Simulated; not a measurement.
# B12C3O3Cl18, a composed functional: a self-consistent calculation at fixed positions

Program: an electronic-structure code (development build), plane waves with its own PAW datasets. The cell is a slab in vacuum. It was generated, and needn't be a real material.

## Input

Lengths are in Å, energies in eV and positions fractional. Keys for the starting density, mixing and convergence are left out.

```yaml
crystal:
  lattice:
    - [7.055925, 0.0, 0.0]
    - [-0.138511, -10.994785, 0.0]
    - [0.0, 0.0, 23.518768]
  atoms:
    - { symbol: B, position: [0.170281, 0.077582, 0.06806] }
    - { symbol: B, position: [0.868698, 0.572607, 0.221366] }
    - { symbol: B, position: [0.570491, 0.06749, 0.37413] }
    - { symbol: B, position: [0.250297, 0.951159, 0.035216] }
    - { symbol: B, position: [0.953714, 0.448015, 0.187879] }
    - { symbol: B, position: [0.648184, 0.94325, 0.339458] }
    - { symbol: B, position: [0.921133, 0.07657, 0.073842] }
    - { symbol: B, position: [0.624059, 0.572712, 0.226874] }
    - { symbol: B, position: [0.327442, 0.069363, 0.379627] }
    - { symbol: B, position: [0.248482, 0.200831, 0.035179] }
    - { symbol: B, position: [0.952721, 0.698171, 0.187403] }
    - { symbol: B, position: [0.652942, 0.193386, 0.340123] }
    - { symbol: C, position: [0.253924, 0.074008, 0.130256] }
    - { symbol: C, position: [0.952083, 0.571586, 0.283734] }
    - { symbol: C, position: [0.652865, 0.066316, 0.436458] }
    - { symbol: O, position: [0.604639, 0.576993, 0.021623] }
    - { symbol: O, position: [0.305394, 0.074211, 0.173283] }
    - { symbol: O, position: [0.00967, 0.568285, 0.327335] }
    - { symbol: Cl, position: [0.890368, 0.416866, 0.115949] }
    - { symbol: Cl, position: [0.593405, 0.911235, 0.268509] }
    - { symbol: Cl, position: [0.295708, 0.407816, 0.421691] }
    - { symbol: Cl, position: [0.77395, 0.076317, 0.012126] }
    - { symbol: Cl, position: [0.472565, 0.572577, 0.165855] }
    - { symbol: Cl, position: [0.174428, 0.069893, 0.317804] }
    - { symbol: Cl, position: [0.888738, 0.73534, 0.116797] }
    - { symbol: Cl, position: [0.59553, 0.232651, 0.269519] }
    - { symbol: Cl, position: [0.295064, 0.726153, 0.422662] }
    - { symbol: Cl, position: [0.400693, 0.845239, 0.070418] }
    - { symbol: Cl, position: [0.100126, 0.342624, 0.224184] }
    - { symbol: Cl, position: [0.800629, 0.840419, 0.376296] }
    - { symbol: Cl, position: [0.804751, 0.073786, 0.140568] }
    - { symbol: Cl, position: [0.509376, 0.572317, 0.293663] }
    - { symbol: Cl, position: [0.206278, 0.065594, 0.446189] }
    - { symbol: Cl, position: [0.397364, 0.305604, 0.071468] }
    - { symbol: Cl, position: [0.099785, 0.801198, 0.223608] }
    - { symbol: Cl, position: [0.803174, 0.297938, 0.376531] }
kpoints:
  mp_grid: { grid: [3, 2, 1], shift: [0.5, 0.0, 0.0] }
magnetization:
  spin_polarized: false
scf:
  occupations: { method: fermi_dirac, width: 0.0101 }
  lower_state_search: "off"
hamiltonian:
  pseudopotentials: { kind: paw }
  xc: { exchange: { b88: 0.54, rpbe: 0.46 }, correlation: pbesol }
basis:
  ecutwfc: 420
```

## Result

- Free energy: -23904.9193 eV per cell, -664.0255 eV per atom (its zero depends on the PAW datasets)
- Energy extrapolated to zero smearing: -23904.9045 eV per cell
- Valence electrons: 192
- k-points at the start of the run: 4
- Spin: not polarised

Electrons near each atom are the smooth valence density's integral over a sphere (radii in Å: B 1.15, C 1.06, O 0.95, Cl 1.28). The spheres may overlap, only waves up to 11 Å⁻¹ are summed, and the values aren't ionic charges.

| Atom | Electrons |
|---|---|
| B 1 | 3.64 |
| B 2 | 3.68 |
| B 3 | 3.76 |
| B 4 | 2.69 |
| B 5 | 3.22 |
| B 6 | 3.23 |
| B 7 | 3.15 |
| B 8 | 3.19 |
| B 9 | 3.10 |
| B 10 | 2.78 |
| B 11 | 3.30 |
| B 12 | 3.23 |
| C 13 | 5.30 |
| C 14 | 5.13 |
| C 15 | 3.20 |
| O 16 | 5.14 |
| O 17 | 6.09 |
| O 18 | 6.03 |
| Cl 19 | 6.33 |
| Cl 20 | 6.36 |
| Cl 21 | 5.93 |
| Cl 22 | 6.31 |
| Cl 23 | 6.32 |
| Cl 24 | 6.30 |
| Cl 25 | 6.34 |
| Cl 26 | 6.34 |
| Cl 27 | 5.93 |
| Cl 28 | 6.23 |
| Cl 29 | 6.33 |
| Cl 30 | 6.30 |
| Cl 31 | 6.32 |
| Cl 32 | 6.33 |
| Cl 33 | 6.29 |
| Cl 34 | 6.24 |
| Cl 35 | 6.36 |
| Cl 36 | 6.32 |

Long-wave Fourier components of the smooth valence density, as its integral over the cell times exp(-iG·r), in electrons:

| h k l | d, Å | Re | Im |
|---|---|---|---|
| 0 0 1 | 23.519 | 15.5 | -130 |
| 0 0 2 | 11.759 | -15.8 | -3.77 |
| 0 1 0 | 10.995 | 13.1 | -6.23 |
| 0 1 1 | 9.960 | -0.97 | -2.05 |
| 0 1 -1 | 9.960 | 0.48 | 1.24 |
| 0 1 2 | 8.031 | 18.0 | -3.83 |
| 0 1 -2 | 8.031 | 14.7 | -12.0 |
| 0 0 3 | 7.840 | 13.0 | -34.7 |
| 1 0 0 | 7.055 | -2.72 | 0.38 |
| 1 0 1 | 6.758 | 4.56 | 3.96 |
| 1 0 -1 | 6.758 | -1.50 | 9.11 |
| 0 1 3 | 6.383 | -2.12 | -21.5 |
| 0 1 -3 | 6.383 | 15.4 | 14.4 |
| 1 0 2 | 6.050 | -11.4 | -16.4 |

This state isn't known to be the ground state.
